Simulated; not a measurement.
# Se4Cm2, PBE +U: a self-consistent calculation at fixed positions

Program: an electronic-structure code (development build), plane waves with its own PAW datasets. The cell is strained, with displaced atoms. It was generated, and needn't be a real material.

## Input

Lengths are in Å, energies in eV and positions fractional. Keys for the starting density, mixing and convergence are left out.

```yaml
crystal:
  lattice:
    - [3.883252, 0.000134, -0.105171]
    - [0.000134, 4.10275, 0.035807]
    - [-0.214887, 0.073162, 8.713322]
  atoms:
    - { symbol: Se, position: [0.928679, 0.994928, 0.006346], spin: 0.0 }
    - { symbol: Se, position: [0.521648, 0.483717, 0.998022], spin: 0.0 }
    - { symbol: Se, position: [0.5078, 0.99276, 0.635211], spin: 0.0 }
    - { symbol: Se, position: [0.072608, 0.471136, 0.371457], spin: 0.0 }
    - { symbol: Cm, position: [0.469078, 0.97054, 0.277153], spin: 7.0 }
    - { symbol: Cm, position: [0.96459, 0.456338, 0.736078], spin: 7.0 }
kpoints:
  mp_grid: { grid: [5, 5, 2], shift: [0.5, 0.5, 0.0] }
magnetization:
  spin_polarized: true
scf:
  occupations: { method: gaussian, width: 0.0254 }
hamiltonian:
  pseudopotentials: { kind: paw }
  xc: pbe
  hubbard:
    projectors: all-electron-ortho-atomic
    sites:
      - { species: Cm, l: f, u_eff: 5.31 }
      - { species: Se, l: p, u_eff: 0.0 }
    v: [{ species: [Cm, Se], l: [f, p], v: 0.78, r_cut: 3.246 }]
basis:
  ecutwfc: 420
```

## Result

- Free energy: -54271.9445 eV per cell, -9045.3241 eV per atom (its zero depends on the PAW datasets)
- Energy extrapolated to zero smearing: -54271.9441 eV per cell
- Valence electrons: 100
- k-points at the start of the run: 26
- Spin: collinear
- Total spin moment of the cell: about 14.0 μB

Electrons near each atom are the smooth valence density's integral over a sphere (radii in Å: Se 1.40, Cm 1.40). The spheres may overlap, only waves up to 11 Å⁻¹ are summed, and the values aren't ionic charges. The spin moments are the program's own, from other spheres that don't overlap.

| Atom | Electrons | Spin moment, μB |
|---|---|---|
| Se 1 | 15.09 | -0.04 |
| Se 2 | 15.10 | -0.04 |
| Se 3 | 15.18 | -0.06 |
| Se 4 | 15.21 | -0.06 |
| Cm 5 | 15.37 | 6.71 |
| Cm 6 | 15.34 | 6.72 |

Long-wave Fourier components of the smooth valence density, as its integral over the cell times exp(-iG·r), in electrons:

| h k l | d, Å | Re | Im |
|---|---|---|---|
| 0 0 1 | 8.703 | 5.55 | 0.19 |
| 0 0 2 | 4.352 | -0.81 | 1.44 |
| 0 1 0 | 4.102 | 0.50 | -3.72 |
| 1 0 0 | 3.880 | -2.46 | 2.46 |
| 0 1 1 | 3.736 | 2.55 | -4.53 |
| 0 1 -1 | 3.687 | -3.83 | 4.87 |
| 1 0 -1 | 3.614 | 9.12 | 6.15 |
| 1 0 1 | 3.477 | -8.28 | 14.0 |
| 0 1 2 | 3.011 | 0.80 | -17.9 |
| 1 0 -2 | 2.973 | -7.05 | -8.88 |
| 0 1 -2 | 2.960 | -2.15 | 18.1 |
| 0 0 3 | 2.901 | 44.9 | -2.79 |
| 1 0 2 | 2.824 | 6.08 | 20.0 |
| 1 1 0 | 2.820 | -17.0 | -0.18 |

This state isn't known to be the ground state. An open f shell has many self-consistent states, and a run often ends in a higher one.
